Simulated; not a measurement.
# Mg4Ge2O8, r2SCAN: a self-consistent calculation at fixed positions

Program: an electronic-structure code (development build), plane waves with its own PAW datasets. The cell is a slab in vacuum. It was generated, and needn't be a real material.

## Input

Lengths are in Å, energies in eV and positions fractional. Keys for the starting density, mixing and convergence are left out.

```yaml
crystal:
  lattice:
    - [5.680991, 0.0, 0.0]
    - [2.90693, 4.863094, 0.0]
    - [0.0, 0.0, 20.63400167]
  atoms:
    - { symbol: Mg, position: [0.271671, 0.321155, 0.58732731] }
    - { symbol: Mg, position: [0.782423, 0.307098, 0.58805858] }
    - { symbol: Mg, position: [0.11687, 0.1388, 0.47301271] }
    - { symbol: Mg, position: [0.280146, 0.817745, 0.58722205] }
    - { symbol: Ge, position: [0.785731, 0.798185, 0.50284798] }
    - { symbol: Ge, position: [0.453459, 0.464697, 0.44203616] }
    - { symbol: O, position: [0.796173, 0.800861, 0.41194142] }
    - { symbol: O, position: [0.283193, 0.790012, 0.4122223] }
    - { symbol: O, position: [0.947824, 0.969642, 0.52832378] }
    - { symbol: O, position: [0.798715, 0.285597, 0.41277611] }
    - { symbol: O, position: [0.945494, 0.475591, 0.52838069] }
    - { symbol: O, position: [0.447456, 0.471365, 0.52928147] }
    - { symbol: O, position: [0.444945, 0.978319, 0.52885433] }
    - { symbol: O, position: [0.294404, 0.290302, 0.41297071] }
kpoints:
  mp_grid: { grid: [4, 4, 1], shift: [0.5, 0.5, 0.0] }
magnetization:
  spin_polarized: false
scf:
  occupations: { method: cold, width: 0.0468 }
  lower_state_search: "off"
hamiltonian:
  pseudopotentials: { kind: paw }
  xc: r2scan
efield:
  axis: 3
  dipole_correction: true
  amplitude: 0.025
basis:
  ecutwfc: 500
```

## Result

- Free energy: -20856.6766 eV per cell, -1489.7626 eV per atom (its zero depends on the PAW datasets)
- Energy extrapolated to zero smearing: -20856.6759 eV per cell
- Valence electrons: 116
- k-points at the start of the run: 8
- Spin: not polarised

Electrons near each atom are the smooth valence density's integral over a sphere (radii in Å: Mg 1.40, Ge 1.40, O 0.95). The spheres may overlap, only waves up to 11 Å⁻¹ are summed, and the values aren't ionic charges.

| Atom | Electrons |
|---|---|
| Mg 1 | 9.45 |
| Mg 2 | 9.38 |
| Mg 3 | 10.04 |
| Mg 4 | 9.42 |
| Ge 5 | 15.13 |
| Ge 6 | 14.96 |
| O 7 | 5.34 |
| O 8 | 5.64 |
| O 9 | 5.90 |
| O 10 | 5.57 |
| O 11 | 5.97 |
| O 12 | 5.86 |
| O 13 | 5.89 |
| O 14 | 5.60 |

Long-wave Fourier components of the smooth valence density, as the integral over the cell of the density times exp(-iG·r), in electrons:

| h k l | d, Å | Re | Im |
|---|---|---|---|
| 0 0 1 | 20.634 | -106 | 0.73 |
| 0 0 2 | 10.317 | 77.8 | -1.01 |
| 0 0 3 | 6.878 | -41.9 | 1.04 |
| 0 0 4 | 5.159 | 8.51 | -1.40 |
| 1 1 0 | 4.935 | 7.15 | -0.74 |
| 1 0 0 | 4.876 | -2.70 | -6.41 |
| 0 1 0 | 4.863 | -5.04 | -6.08 |
| 1 1 1 | 4.799 | -2.07 | 0.08 |
| 1 1 -1 | 4.799 | -8.63 | 0.66 |
| 1 0 1 | 4.745 | 3.93 | 6.89 |
| 1 0 -1 | 4.745 | 0.07 | 2.77 |
| 0 1 1 | 4.733 | 5.87 | 5.81 |
| 0 1 -1 | 4.733 | 2.06 | 3.37 |
| 1 1 2 | 4.452 | -4.84 | 1.65 |

This state isn't known to be the ground state.
